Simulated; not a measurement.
# MoCl5K2, PBE: a self-consistent calculation at fixed positions

Program: an electronic-structure code (development build), plane waves with its own PAW datasets. The cell is a crystal's, with a point defect. It was generated, and needn't be a real material.

## Input

Lengths are in Å, energies in eV and positions fractional. Keys for the starting density, mixing and convergence are left out.

```yaml
crystal:
  lattice:
    - [0.00365, 4.846556, 4.974073]
    - [4.88869, 0.018757, 4.958965]
    - [4.960148, 4.902907, -0.052701]
  atoms:
    - { symbol: Mo, position: [0.023315, 0.011877, 0.998382] }
    - { symbol: Cl, position: [0.187923, 0.780171, 0.249016] }
    - { symbol: Cl, position: [0.152913, 0.785247, 0.818981] }
    - { symbol: Cl, position: [0.753637, 0.223263, 0.767295] }
    - { symbol: Cl, position: [0.22167, 0.262518, 0.773237] }
    - { symbol: Cl, position: [0.739728, 0.797184, 0.215808] }
    - { symbol: K, position: [0.20508, 0.266427, 0.279722] }
    - { symbol: K, position: [0.76649, 0.753287, 0.737993] }
kpoints:
  mp_grid: { grid: [3, 3, 3], shift: [0.0, 0.0, 0.5] }
magnetization:
  spin_polarized: false
scf:
  occupations: { method: fermi_dirac }
  lower_state_search: "off"
hamiltonian:
  pseudopotentials: { kind: paw }
  xc: pbe
basis:
  ecutwfc: 420
```

## Result

- Free energy: -13436.5957 eV per cell, -1679.5745 eV per atom (its zero depends on the PAW datasets)
- Energy extrapolated to zero smearing: -13436.4322 eV per cell
- Valence electrons: 67
- k-points at the start of the run: 14
- Spin: not polarised

Electrons near each atom are the smooth valence density's integral over a sphere (radii in Å: Mo 1.40, Cl 1.28, K 1.40). The spheres may overlap, only waves up to 11 Å⁻¹ are summed, and the values aren't ionic charges.

| Atom | Electrons |
|---|---|
| Mo 1 | 13.36 |
| Cl 2 | 6.50 |
| Cl 3 | 6.51 |
| Cl 4 | 6.26 |
| Cl 5 | 6.31 |
| Cl 6 | 6.24 |
| K 7 | 7.79 |
| K 8 | 7.80 |

Long-wave Fourier components of the smooth valence density, as its integral over the cell times exp(-iG·r), in electrons:

| h k l | d, Å | Re | Im |
|---|---|---|---|
| 0 0 1 | 5.758 | 14.9 | 5.70 |
| 1 1 1 | 5.677 | 12.0 | 3.86 |
| 1 0 0 | 5.670 | 20.4 | -5.51 |
| 0 1 0 | 5.647 | 15.5 | 4.67 |
| 1 1 0 | 4.992 | 2.06 | 1.94 |
| 0 1 1 | 4.922 | 14.9 | 1.87 |
| 1 0 1 | 4.865 | 2.68 | -0.68 |
| 1 0 -1 | 3.529 | 17.3 | -2.42 |
| 0 1 -1 | 3.497 | 8.04 | 1.56 |
| 1 1 2 | 3.487 | 16.1 | -1.34 |
| 1 2 1 | 3.481 | 15.8 | 0.34 |
| 2 1 1 | 3.471 | 6.67 | -3.38 |
| 1 -1 0 | 3.434 | 17.0 | -1.13 |
| 1 1 -1 | 3.021 | 10.7 | -3.70 |

This state isn't known to be the ground state.
